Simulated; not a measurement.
# IrC3O3, PBE: a self-consistent calculation at fixed positions

Program: an electronic-structure code (development build), plane waves with its own PAW datasets. The system is an isolated atom, molecule or cluster in a periodic box.

## Input

Lengths are in Å, energies in eV and positions fractional. Keys for the starting density, mixing and convergence are left out.

```yaml
crystal:
  lattice:
    - [14.176346, 0.0, 0.0]
    - [0.0, 14.176346, 0.0]
    - [0.0, 0.0, 14.176346]
  atoms:
    - { symbol: Ir, position: [0.5, 0.5, 0.5] }
    - { symbol: C, position: [0.649861408, 0.5, 0.5] }
    - { symbol: O, position: [0.730982451, 0.5, 0.5] }
    - { symbol: C, position: [0.425069296, 0.629783786, 0.5] }
    - { symbol: O, position: [0.384508775, 0.70003667, 0.5] }
    - { symbol: C, position: [0.425069296, 0.370216214, 0.5] }
    - { symbol: O, position: [0.384508775, 0.29996333, 0.5] }
kpoints:
  mp_grid: { grid: [1, 1, 1], shift: [0.0, 0.0, 0.0] }
magnetization:
  spin_polarized: false
scf:
  occupations: { method: gaussian, width: 0.0349 }
  lower_state_search: "off"
hamiltonian:
  pseudopotentials: { kind: paw }
  xc: pbe
basis:
  ecutwfc: 420
```

## Result

- Free energy: -14383.7695 eV per cell, -2054.8242 eV per atom (its zero depends on the PAW datasets)
- Energy extrapolated to zero smearing: -14383.7511 eV per cell
- Valence electrons: 47
- k-points at the start of the run: 1
- Spin: not polarised

Electrons near each atom are the smooth valence density's integral over a sphere (radii in Å: Ir 1.40, C 1.06, O 0.95). The spheres may overlap, only waves up to 11 Å⁻¹ are summed, and the values aren't ionic charges.

| Atom | Electrons |
|---|---|
| Ir 1 | 15.78 |
| C 2 | 4.76 |
| O 3 | 5.96 |
| C 4 | 4.76 |
| O 5 | 5.96 |
| C 6 | 4.76 |
| O 7 | 5.96 |

Long-wave Fourier components of the smooth valence density, as its integral over the cell times exp(-iG·r), in electrons:

| h k l | d, Å | Re | Im |
|---|---|---|---|
| 0 0 1 | 14.176 | -45.9 | 0.00 |
| 0 1 0 | 14.176 | -35.3 | 0.00 |
| 1 0 0 | 14.176 | -35.3 | -2.38 |
| 0 1 1 | 10.024 | 34.4 | 0.00 |
| 0 1 -1 | 10.024 | 34.4 | 0.00 |
| 1 0 1 | 10.024 | 34.4 | 2.33 |
| 1 0 -1 | 10.024 | 34.4 | 2.33 |
| 1 1 0 | 10.024 | 26.3 | -4.12 |
| 1 -1 0 | 10.024 | 26.3 | -4.12 |
| 1 1 1 | 8.185 | -25.6 | 4.05 |
| 1 1 -1 | 8.185 | -25.6 | 4.05 |
| 1 -1 1 | 8.185 | -25.6 | 4.05 |
| 1 -1 -1 | 8.185 | -25.6 | 4.05 |
| 0 0 2 | 7.088 | 42.8 | 0.00 |

This state isn't known to be the ground state.
